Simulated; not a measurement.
# O6ScBa2Ni, a composed functional: a self-consistent calculation at fixed positions

Program: an electronic-structure code (development build), plane waves with its own PAW datasets. The cell is a known structure type with other elements put in, then strained and with its atoms displaced. It was generated, and needn't be a real material.

## Input

Lengths are in Å, energies in eV and positions fractional. Keys for the starting density, mixing and convergence are left out.

```yaml
crystal:
  lattice:
    - [-0.14527, 4.148817, 4.140884]
    - [3.948332, -0.004935, 4.000549]
    - [4.050719, 4.110869, -0.107322]
  atoms:
    - { symbol: O, position: [0.790509, 0.2281, 0.206613] }
    - { symbol: O, position: [0.244065, 0.724766, 0.255287] }
    - { symbol: O, position: [0.257022, 0.740869, 0.794278] }
    - { symbol: O, position: [0.788944, 0.205007, 0.771813] }
    - { symbol: O, position: [0.239511, 0.228582, 0.794678] }
    - { symbol: O, position: [0.770139, 0.73175, 0.235992] }
    - { symbol: Sc, position: [0.9794, 0.984432, 0.011853] }
    - { symbol: Ba, position: [0.237623, 0.19246, 0.274802] }
    - { symbol: Ba, position: [0.789919, 0.712524, 0.748364] }
    - { symbol: Ni, position: [0.503569, 0.491272, 0.517204] }
kpoints:
  mp_grid: { grid: [4, 4, 4], shift: [0.0, 0.0, 0.5] }
magnetization:
  spin_polarized: false
scf:
  occupations: { method: fermi_dirac }
  lower_state_search: "off"
hamiltonian:
  pseudopotentials: { kind: paw }
  xc: { exchange: { rpbe: 0.72, rpw86: 0.28 }, correlation: pbesol }
basis:
  ecutwfc: 420
```

## Result

- Free energy: -23402.4797 eV per cell, -2340.2480 eV per atom (its zero depends on the PAW datasets)
- Energy extrapolated to zero smearing: -23402.3312 eV per cell
- Valence electrons: 85
- k-points at the start of the run: 32
- Spin: not polarised

Electrons near each atom are the smooth valence density's integral over a sphere (radii in Å: O 0.95, Sc 1.40, Ba 1.40, Ni 1.38). The spheres may overlap, only waves up to 11 Å⁻¹ are summed, and the values aren't ionic charges.

| Atom | Electrons |
|---|---|
| O 1 | 5.65 |
| O 2 | 5.53 |
| O 3 | 5.58 |
| O 4 | 5.68 |
| O 5 | 5.54 |
| O 6 | 5.63 |
| Sc 7 | 11.60 |
| Ba 8 | 7.41 |
| Ba 9 | 7.39 |
| Ni 10 | 17.20 |

Long-wave Fourier components of the smooth valence density, as its integral over the cell times exp(-iG·r), in electrons:

| h k l | d, Å | Re | Im |
|---|---|---|---|
| 1 0 0 | 4.869 | -1.48 | 0.96 |
| 0 0 1 | 4.810 | -2.64 | 0.88 |
| 0 1 0 | 4.651 | -5.29 | 0.36 |
| 1 1 1 | 4.643 | -6.16 | 2.15 |
| 1 0 1 | 4.132 | 22.6 | -0.73 |
| 1 1 0 | 4.119 | 22.8 | -0.27 |
| 0 1 1 | 4.066 | 23.1 | -2.26 |
| 1 0 -1 | 2.985 | 18.2 | 2.86 |
| 2 1 1 | 2.928 | 16.7 | -0.07 |
| 1 -1 0 | 2.913 | 17.4 | 0.33 |
| 0 1 -1 | 2.906 | 16.9 | 1.84 |
| 1 1 2 | 2.884 | 17.5 | -1.42 |
| 1 2 1 | 2.810 | 15.6 | 4.46 |
| 2 1 0 | 2.532 | -7.52 | 1.29 |

This state isn't known to be the ground state.
